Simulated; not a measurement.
# Ga4KBaO8, r2SCAN: a self-consistent calculation at fixed positions

Program: an electronic-structure code (development build), plane waves with its own PAW datasets. The cell is a known structure type with other elements put in, then strained and with its atoms displaced. It was generated, and needn't be a real material.

## Input

Lengths are in Å, energies in eV and positions fractional. Keys for the starting density, mixing and convergence are left out.

```yaml
crystal:
  lattice:
    - [-0.06113, -0.008969, 5.206622]
    - [4.175311, -5.134305, 2.562432]
    - [3.993483, 4.916542, -2.660192]
  atoms:
    - { symbol: Ga, position: [0.634186, 0.143736, 0.447447] }
    - { symbol: Ga, position: [0.284066, 0.880384, 0.530004] }
    - { symbol: Ga, position: [0.689544, 0.530528, 0.885035] }
    - { symbol: Ga, position: [0.286343, 0.449499, 0.102468] }
    - { symbol: K, position: [0.951383, 0.487567, 0.527493] }
    - { symbol: Ba, position: [0.015398, 0.002486, 0.998165] }
    - { symbol: O, position: [0.247103, 0.152541, 0.464562] }
    - { symbol: O, position: [0.953418, 0.871588, 0.536807] }
    - { symbol: O, position: [0.274259, 0.513736, 0.854842] }
    - { symbol: O, position: [0.958, 0.453052, 0.112076] }
    - { symbol: O, position: [0.425908, 0.638414, 0.334645] }
    - { symbol: O, position: [0.729342, 0.340895, 0.669589] }
    - { symbol: O, position: [0.632335, 0.195012, 0.204881] }
    - { symbol: O, position: [0.57692, 0.862902, 0.793409] }
kpoints:
  mp_grid: { grid: [4, 3, 3], shift: [0.0, 0.0, 0.5] }
magnetization:
  spin_polarized: false
scf:
  occupations: { method: fermi_dirac }
  lower_state_search: "off"
hamiltonian:
  pseudopotentials: { kind: paw }
  xc: r2scan
basis:
  ecutwfc: 500
```

## Result

- Free energy: -27219.9099 eV per cell, -1944.2793 eV per atom (its zero depends on the PAW datasets)
- Energy extrapolated to zero smearing: -27219.7755 eV per cell
- Valence electrons: 119
- k-points at the start of the run: 19
- Spin: not polarised

Electrons near each atom are the smooth valence density's integral over a sphere (radii in Å: Ga 1.40, K 1.40, Ba 1.40, O 0.95). The spheres may overlap, only waves up to 11 Å⁻¹ are summed, and the values aren't ionic charges.

| Atom | Electrons |
|---|---|
| Ga 1 | 12.95 |
| Ga 2 | 13.05 |
| Ga 3 | 13.26 |
| Ga 4 | 13.31 |
| K 5 | 8.11 |
| Ba 6 | 7.34 |
| O 7 | 5.60 |
| O 8 | 5.67 |
| O 9 | 5.64 |
| O 10 | 5.86 |
| O 11 | 5.68 |
| O 12 | 5.91 |
| O 13 | 5.67 |
| O 14 | 5.60 |

Long-wave Fourier components of the smooth valence density, as its integral over the cell times exp(-iG·r), in electrons:

| h k l | d, Å | Re | Im |
|---|---|---|---|
| 0 1 0 | 6.494 | -12.0 | -6.55 |
| 0 0 1 | 6.178 | -10.5 | 1.50 |
| 0 1 -1 | 5.016 | -14.5 | 0.66 |
| 1 1 -1 | 4.628 | -18.3 | 4.56 |
| 1 0 0 | 4.612 | -7.56 | 0.26 |
| 1 0 -1 | 4.437 | 12.4 | -0.23 |
| 1 1 0 | 4.342 | 9.78 | 0.70 |
| 0 1 1 | 4.080 | -37.4 | -1.73 |
| 1 -1 0 | 3.364 | -13.1 | -3.15 |
| 1 2 -1 | 3.334 | -8.87 | 0.49 |
| 1 1 -2 | 3.284 | -8.12 | -4.21 |
| 0 2 0 | 3.247 | 23.6 | 6.46 |
| 1 0 1 | 3.234 | -7.80 | 2.40 |
| 0 2 -1 | 3.151 | 34.2 | -3.88 |

This state isn't known to be the ground state.
